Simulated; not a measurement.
# Ru2Ni2Pr, PBE: a self-consistent calculation at fixed positions

Program: an electronic-structure code (development build), plane waves with its own PAW datasets. The cell is a known structure type with other elements put in, at an estimated volume. It was generated, and needn't be a real material.

## Input

Lengths are in Å, energies in eV and positions fractional. Keys for the starting density, mixing and convergence are left out.

```yaml
crystal:
  lattice:
    - [0.0, 4.0051349, 0.0]
    - [4.0051349, 0.0, 0.0]
    - [2.00256745, 2.00256745, -4.76321142]
  atoms:
    - { symbol: Ru, position: [0.3708, 0.3708, 0.2584] }
    - { symbol: Ru, position: [0.6292, 0.6292, 0.7416] }
    - { symbol: Ni, position: [0.25, 0.75, 0.5] }
    - { symbol: Ni, position: [0.75, 0.25, 0.5] }
    - { symbol: Pr, position: [0.0, 0.0, 0.0] }
kpoints:
  mp_grid: { grid: [5, 5, 4], shift: [0.0, 0.0, 0.5] }
magnetization:
  spin_polarized: true
scf:
  occupations: { method: fermi_dirac }
hamiltonian:
  pseudopotentials: { kind: paw }
  xc: pbe
basis:
  ecutwfc: 420
```

## Result

- Free energy: -30370.5354 eV per cell, -6074.1071 eV per atom (its zero depends on the PAW datasets)
- Energy extrapolated to zero smearing: -30370.3637 eV per cell
- Valence electrons: 81
- k-points at the start of the run: 30
- Spin: collinear
- Total spin moment of the cell: about 1.5 μB

Electrons near each atom are the smooth valence density's integral over a sphere (radii in Å: Ru 1.40, Ni 1.38, Pr 1.40). The spheres may overlap, only waves up to 11 Å⁻¹ are summed, and the values aren't ionic charges. The spin moments are the program's own, from other spheres that don't overlap.

| Atom | Electrons | Spin moment, μB |
|---|---|---|
| Ru 1 | 15.51 | -0.13 |
| Ru 2 | 15.51 | -0.13 |
| Ni 3 | 18.24 | -0.06 |
| Ni 4 | 18.24 | -0.06 |
| Pr 5 | 10.54 | 1.80 |

Long-wave Fourier components of the smooth valence density, as its integral over the cell times exp(-iG·r), in electrons:

| h k l | d, Å | Re | Im |
|---|---|---|---|
| 0 0 1 | 4.763 | -24.2 | 0.00 |
| 0 1 0 | 3.692 | -8.38 | 0.00 |
| 0 1 1 | 3.692 | -8.38 | 0.00 |
| 1 0 0 | 3.692 | -8.38 | 0.00 |
| 1 0 1 | 3.692 | -8.38 | 0.00 |
| 1 1 1 | 2.832 | -3.05 | 0.00 |
| 1 -1 0 | 2.832 | -3.05 | 0.00 |
| 0 1 2 | 2.488 | 16.1 | 0.00 |
| 0 1 -1 | 2.488 | 16.1 | 0.00 |
| 1 0 2 | 2.488 | 16.1 | 0.00 |
| 1 0 -1 | 2.488 | 16.1 | 0.00 |
| 1 1 0 | 2.434 | 27.3 | 0.00 |
| 1 1 2 | 2.434 | 27.3 | 0.00 |
| 1 -1 1 | 2.434 | 27.3 | 0.00 |

This state isn't known to be the ground state. An open f shell has many self-consistent states, and a run often ends in a higher one.
